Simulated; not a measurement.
# Sn2Au2Mg2Sb, a composed functional: a self-consistent calculation at fixed positions

Program: an electronic-structure code (development build), plane waves with its own PAW datasets. The cell is a crystal's, with a point defect. It was generated, and needn't be a real material.

## Input

Lengths are in Å, energies in eV and positions fractional. Keys for the starting density, mixing and convergence are left out.

```yaml
crystal:
  lattice:
    - [-3.520012, -0.037392, 3.217948]
    - [3.662461, 0.163023, 3.360398]
    - [0.200415, 6.956318, 0.12563]
  atoms:
    - { symbol: Sn, position: [0.000174, 0.021025, 0.99188] }
    - { symbol: Sn, position: [0.501719, 0.511963, 0.468454] }
    - { symbol: Au, position: [0.048183, 0.487246, 0.230188] }
    - { symbol: Au, position: [0.490603, 0.035212, 0.721774] }
    - { symbol: Mg, position: [0.992917, 0.971947, 0.540218] }
    - { symbol: Mg, position: [0.509284, 0.520909, 0.00535] }
    - { symbol: Sb, position: [0.943254, 0.527278, 0.820358] }
kpoints:
  mp_grid: { grid: [4, 4, 3], shift: [0.0, 0.5, 0.0] }
magnetization:
  spin_polarized: false
scf:
  occupations: { method: fermi_dirac, width: 0.0271 }
  lower_state_search: "off"
hamiltonian:
  pseudopotentials: { kind: paw }
  xc: { exchange: slater, correlation: pbe }
basis:
  ecutwfc: 420
```

## Result

- Free energy: -47246.0929 eV per cell, -6749.4418 eV per atom (its zero depends on the PAW datasets)
- Energy extrapolated to zero smearing: -47246.0867 eV per cell
- Valence electrons: 101
- k-points at the start of the run: 24
- Spin: not polarised

Electrons near each atom are the smooth valence density's integral over a sphere (radii in Å: Sn 1.40, Au 1.40, Mg 1.40, Sb 1.40). The spheres may overlap, only waves up to 11 Å⁻¹ are summed, and the values aren't ionic charges.

| Atom | Electrons |
|---|---|
| Sn 1 | 12.28 |
| Sn 2 | 12.16 |
| Au 3 | 17.85 |
| Au 4 | 17.82 |
| Mg 5 | 8.89 |
| Mg 6 | 9.11 |
| Sb 7 | 13.29 |

Long-wave Fourier components of the smooth valence density, as its integral over the cell times exp(-iG·r), in electrons:

| h k l | d, Å | Re | Im |
|---|---|---|---|
| 0 0 1 | 6.945 | 5.31 | 12.1 |
| 0 1 0 | 4.944 | -12.3 | -0.70 |
| 1 0 0 | 4.751 | 10.3 | -0.46 |
| 0 1 1 | 4.157 | -4.32 | 22.2 |
| 1 0 -1 | 3.942 | 19.4 | 14.8 |
| 0 1 -1 | 3.909 | -4.73 | -23.8 |
| 1 0 1 | 3.901 | 5.72 | -12.3 |
| 1 -1 0 | 3.585 | -0.43 | -2.45 |
| 0 0 2 | 3.472 | 0.12 | 0.12 |
| 1 1 0 | 3.286 | -2.40 | 1.35 |
| 1 -1 -1 | 3.260 | -15.1 | 8.51 |
| 1 -1 1 | 3.116 | 9.99 | -5.87 |
| 1 1 1 | 3.011 | -0.96 | -11.5 |
| 0 1 2 | 2.932 | 3.87 | -9.09 |

This state isn't known to be the ground state.
